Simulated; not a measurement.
# FeCoMnSi, LDA: a self-consistent calculation at fixed positions

Program: an electronic-structure code (development build), plane waves with its own PAW datasets. The cell is a known structure type with other elements put in, at an estimated volume. It was generated, and needn't be a real material.

## Input

Lengths are in Å, energies in eV and positions fractional. Keys for the starting density, mixing and convergence are left out.

```yaml
crystal:
  lattice:
    - [0.0, 2.9901543, 2.9901543]
    - [2.9901543, 0.0, 2.9901543]
    - [2.9901543, 2.9901543, 0.0]
  atoms:
    - { symbol: Fe, position: [0.0, 0.0, 0.0], spin: 3.48, spin_axis: [0.73317, -0.07819, -0.67554] }
    - { symbol: Co, position: [0.25, 0.25, 0.25], spin: 2.61, spin_axis: [-0.10093, 0.13959, -0.98505] }
    - { symbol: Mn, position: [0.5, 0.5, 0.5], spin: 3.91, spin_axis: [-0.35524, 0.01466, 0.93466] }
    - { symbol: Si, position: [0.75, 0.75, 0.75] }
kpoints:
  mp_grid: { grid: [5, 5, 5], shift: [0.0, 0.0, 0.0] }
magnetization:
  noncollinear: true
  spin_orbit: false
scf:
  occupations: { method: cold, width: 0.1045 }
hamiltonian:
  pseudopotentials: { kind: paw }
  xc: lda
basis:
  ecutwfc: 420
```

## Result

The moments were held by a constraint that the input above leaves out: spin_locking {"lock_directions": true}.

- Free energy: -13931.7773 eV per cell, -3482.9443 eV per atom (its zero depends on the PAW datasets)
- Energy extrapolated to zero smearing: -13931.7814 eV per cell
- Valence electrons: 52
- k-points at the start of the run: 14
- Spin: spinor wavefunctions
- Total spin moment of the cell: about (0.5, 0.0, 0.5) μB

Electrons near each atom are the smooth valence density's integral over a sphere (radii in Å: Fe 1.40, Co 1.39, Mn 1.40, Si 1.40). The spheres may overlap, only waves up to 11 Å⁻¹ are summed, and the values aren't ionic charges. The spin moments are the program's own, under a smooth weight round each atom that overlaps its neighbours', so an atom can show some of a neighbour's spin and they needn't add up to the total.

| Atom | Electrons | Spin moment (x, y, z), μB |
|---|---|---|
| Fe 1 | 15.69 | 1.53, -0.16, -1.41 |
| Co 2 | 16.74 | -0.06, 0.08, -0.56 |
| Mn 3 | 14.55 | -0.89, 0.04, 2.34 |
| Si 4 | 3.39 | -0.02, 0.00, -0.01 |

Long-wave Fourier components of the smooth valence density, as its integral over the cell times exp(-iG·r), in electrons:

| h k l | d, Å | Re | Im |
|---|---|---|---|
| 0 1 0 | 3.453 | 1.05 | -12.0 |
| 1 0 0 | 3.453 | 1.05 | -12.0 |
| 0 0 1 | 3.453 | 1.05 | -12.0 |
| 1 1 1 | 3.453 | 1.05 | 12.0 |
| 0 1 1 | 2.990 | 8.15 | 0.00 |
| 1 0 1 | 2.990 | 8.15 | 0.00 |
| 1 1 0 | 2.990 | 8.15 | 0.00 |
| 0 1 -1 | 2.114 | 26.8 | 0.00 |
| 1 0 -1 | 2.114 | 26.8 | 0.00 |
| 1 1 2 | 2.114 | 26.8 | 0.00 |
| 1 2 1 | 2.114 | 26.8 | 0.00 |
| 1 -1 0 | 2.114 | 26.8 | 0.00 |
| 2 1 1 | 2.114 | 26.8 | 0.00 |
| 0 1 2 | 1.803 | 0.83 | 8.78 |
